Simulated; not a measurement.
# I6CsTmTe, a composed functional: a self-consistent calculation at fixed positions

Program: an electronic-structure code (development build), plane waves with its own PAW datasets. The cell is a crystal's, with a point defect. It was generated, and needn't be a real material.

## Input

Lengths are in Å, energies in eV and positions fractional. Keys for the starting density, mixing and convergence are left out.

```yaml
crystal:
  lattice:
    - [-0.048731, 5.924627, 5.632732]
    - [5.968454, -0.110138, 5.694139]
    - [5.84705, 5.86463, 0.011266]
  atoms:
    - { symbol: I, position: [0.779321, 0.240077, 0.257944] }
    - { symbol: I, position: [0.257278, 0.754411, 0.254182] }
    - { symbol: I, position: [0.260726, 0.738536, 0.746547] }
    - { symbol: I, position: [0.747357, 0.279875, 0.714644] }
    - { symbol: I, position: [0.231998, 0.226153, 0.764934] }
    - { symbol: I, position: [0.771026, 0.738962, 0.244367] }
    - { symbol: Cs, position: [0.299782, 0.243682, 0.229114] }
    - { symbol: Tm, position: [0.791527, 0.740886, 0.750306] }
    - { symbol: Te, position: [0.003377, 0.006439, 0.977415] }
kpoints:
  mp_grid: { grid: [3, 3, 3], shift: [0.0, 0.5, 0.5] }
magnetization:
  spin_polarized: false
scf:
  occupations: { method: fermi_dirac, width: 0.0203 }
  lower_state_search: "off"
hamiltonian:
  pseudopotentials: { kind: paw }
  xc: { exchange: { pbe: 0.76, rpw86: 0.24 }, correlation: vwn5 }
total_charge: -2
basis:
  ecutwfc: 420
```

## Result

- Free energy: -71322.3764 eV per cell, -7924.7085 eV per atom (its zero depends on the PAW datasets)
- Energy extrapolated to zero smearing: -71322.3476 eV per cell
- Valence electrons: 152
- k-points at the start of the run: 14
- Spin: not polarised

Electrons near each atom are the smooth valence density's integral over a sphere (radii in Å: I 1.40, Cs 1.40, Tm 1.40, Te 1.40). The spheres may overlap, only waves up to 11 Å⁻¹ are summed, and the values aren't ionic charges.

| Atom | Electrons |
|---|---|
| I 1 | 15.18 |
| I 2 | 15.20 |
| I 3 | 15.19 |
| I 4 | 15.20 |
| I 5 | 15.29 |
| I 6 | 15.22 |
| Cs 7 | 6.71 |
| Tm 8 | 20.85 |
| Te 9 | 14.29 |

Long-wave Fourier components of the smooth valence density, as its integral over the cell times exp(-iG·r), in electrons:

| h k l | d, Å | Re | Im |
|---|---|---|---|
| 0 1 0 | 6.856 | 11.8 | 13.7 |
| 1 0 0 | 6.759 | 21.8 | 13.0 |
| 1 1 1 | 6.692 | 8.38 | -11.9 |
| 0 0 1 | 6.674 | 11.9 | 15.4 |
| 1 0 1 | 5.948 | 16.9 | 0.43 |
| 0 1 1 | 5.930 | 16.5 | -0.34 |
| 1 1 0 | 5.657 | 17.2 | -3.15 |
| 1 -1 0 | 4.261 | 8.61 | -7.76 |
| 1 1 2 | 4.141 | 9.40 | 0.20 |
| 1 2 1 | 4.119 | 9.82 | -10.4 |
| 0 1 -1 | 4.116 | 10.4 | 2.18 |
| 2 1 1 | 4.082 | 6.87 | -15.0 |
| 1 0 -1 | 4.068 | 8.57 | -9.06 |
| 1 -1 1 | 3.610 | 22.2 | 14.9 |

This state isn't known to be the ground state.
